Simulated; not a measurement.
# Hg2S4In2, revPBE: a self-consistent calculation at fixed positions

Program: an electronic-structure code (development build), plane waves with its own PAW datasets. The cell is a known structure type with other elements put in, at an estimated volume. It was generated, and needn't be a real material.

## Input

Lengths are in Å, energies in eV and positions fractional. Keys for the starting density, mixing and convergence are left out.

```yaml
crystal:
  lattice:
    - [3.737751, 0.0, 0.0]
    - [-1.868875, 3.23699, 0.0]
    - [0.0, 0.0, 14.62726]
  atoms:
    - { symbol: Hg, position: [0.3333, 0.6667, 0.5] }
    - { symbol: S, position: [0.0, 0.0, 0.333] }
    - { symbol: S, position: [0.0, 0.0, 0.667] }
    - { symbol: S, position: [0.3333, 0.6667, 0.167] }
    - { symbol: S, position: [0.3334, 0.6667, 0.833] }
    - { symbol: Hg, position: [0.0, 0.0, 0.0] }
    - { symbol: In, position: [0.6667, 0.3333, 0.25] }
    - { symbol: In, position: [0.6666, 0.3333, 0.75] }
kpoints:
  mp_grid: { grid: [6, 6, 2], shift: [0.0, 0.0, 0.0] }
magnetization:
  spin_polarized: false
scf:
  occupations: { method: cold, width: 0.0763 }
  lower_state_search: "off"
hamiltonian:
  pseudopotentials: { kind: paw }
  xc: revpbe
basis:
  ecutwfc: 420
```

## Result

- Free energy: -42473.5534 eV per cell, -5309.1942 eV per atom (its zero depends on the PAW datasets)
- Energy extrapolated to zero smearing: -42473.5545 eV per cell
- Valence electrons: 90
- k-points at the start of the run: 40
- Spin: not polarised

Electrons near each atom are the smooth valence density's integral over a sphere (radii in Å: Hg 1.40, S 1.32, In 1.40). The spheres may overlap, only waves up to 11 Å⁻¹ are summed, and the values aren't ionic charges.

| Atom | Electrons |
|---|---|
| Hg 1 | 18.40 |
| S 2 | 5.42 |
| S 3 | 5.42 |
| S 4 | 5.42 |
| S 5 | 5.42 |
| Hg 6 | 18.40 |
| In 7 | 11.75 |
| In 8 | 11.75 |

Long-wave Fourier components of the smooth valence density, as its integral over the cell times exp(-iG·r), in electrons:

| h k l | d, Å | Re | Im |
|---|---|---|---|
| 0 0 2 | 7.314 | 2.87 | 0.00 |
| 0 0 4 | 3.657 | 39.4 | 0.00 |
| 0 1 0 | 3.237 | 1.64 | 2.83 |
| 1 0 0 | 3.237 | 1.63 | -2.83 |
| 1 -1 0 | 3.237 | 1.63 | 2.82 |
| 0 1 1 | 3.160 | 15.3 | -8.81 |
| 0 1 -1 | 3.160 | 15.3 | -8.81 |
| 1 0 1 | 3.160 | 15.3 | 8.81 |
| 1 0 -1 | 3.160 | 15.3 | 8.82 |
| 1 -1 1 | 3.160 | 15.3 | -8.81 |
| 1 -1 -1 | 3.160 | 15.3 | -8.81 |
| 0 1 2 | 2.960 | 12.3 | 21.4 |
| 0 1 -2 | 2.960 | 12.3 | 21.4 |
| 1 0 2 | 2.960 | 12.3 | -21.4 |

This state isn't known to be the ground state.
